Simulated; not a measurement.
# SiO4, PBE: a self-consistent calculation at fixed positions

Program: an electronic-structure code (development build), plane waves with its own PAW datasets. The system is an isolated atom, molecule or cluster in a periodic box.

## Input

Lengths are in Å, energies in eV and positions fractional. Keys for the starting density, mixing and convergence are left out.

```yaml
crystal:
  lattice:
    - [11.650008, 0.0, 0.0]
    - [0.0, 11.650008, 0.0]
    - [0.0, 0.0, 11.650008]
  atoms:
    - { symbol: Si, position: [0.5, 0.5, 0.5] }
    - { symbol: O, position: [0.573140274, 0.573140274, 0.573140274] }
    - { symbol: O, position: [0.573140274, 0.426859726, 0.426859726] }
    - { symbol: O, position: [0.426859726, 0.573140274, 0.426859726] }
    - { symbol: O, position: [0.426859726, 0.426859726, 0.573140274] }
  symmetry: { detect: false, time_reversal: true }
kpoints:
  mp_grid: { grid: [1, 1, 1], shift: [0.0, 0.0, 0.0] }
magnetization:
  spin_polarized: false
scf:
  occupations: { method: fermi_dirac }
  lower_state_search: "off"
hamiltonian:
  pseudopotentials: { kind: paw }
  xc: pbe
basis:
  ecutwfc: 420
```

## Result

- Free energy: -2894.2535 eV per cell, -578.8507 eV per atom (its zero depends on the PAW datasets)
- Energy extrapolated to zero smearing: -2894.0624 eV per cell
- Valence electrons: 28
- k-points at the start of the run: 1
- Spin: not polarised

Electrons near each atom are the smooth valence density's integral over a sphere (radii in Å: Si 1.40, O 0.95). The spheres may overlap, only waves up to 11 Å⁻¹ are summed, and the values aren't ionic charges.

| Atom | Electrons |
|---|---|
| Si 1 | 10.36 |
| O 2 | 5.59 |
| O 3 | 5.59 |
| O 4 | 5.59 |
| O 5 | 5.59 |

Long-wave Fourier components of the smooth valence density, as its integral over the cell times exp(-iG·r), in electrons:

| h k l | d, Å | Re | Im |
|---|---|---|---|
| 0 0 1 | 11.650 | -24.6 | 0.00 |
| 0 1 0 | 11.650 | -24.6 | 0.00 |
| 1 0 0 | 11.650 | -24.6 | 0.00 |
| 0 1 1 | 8.238 | 21.7 | 0.00 |
| 0 1 -1 | 8.238 | 21.7 | 0.00 |
| 1 0 1 | 8.238 | 21.7 | 0.00 |
| 1 0 -1 | 8.238 | 21.7 | 0.00 |
| 1 1 0 | 8.238 | 21.7 | 0.00 |
| 1 -1 0 | 8.238 | 21.7 | 0.00 |
| 1 1 1 | 6.726 | -19.1 | -2.05 |
| 1 1 -1 | 6.726 | -19.1 | 2.05 |
| 1 -1 1 | 6.726 | -19.1 | 2.05 |
| 1 -1 -1 | 6.726 | -19.1 | -2.05 |
| 0 0 2 | 5.825 | 16.0 | 0.00 |

This state isn't known to be the ground state.
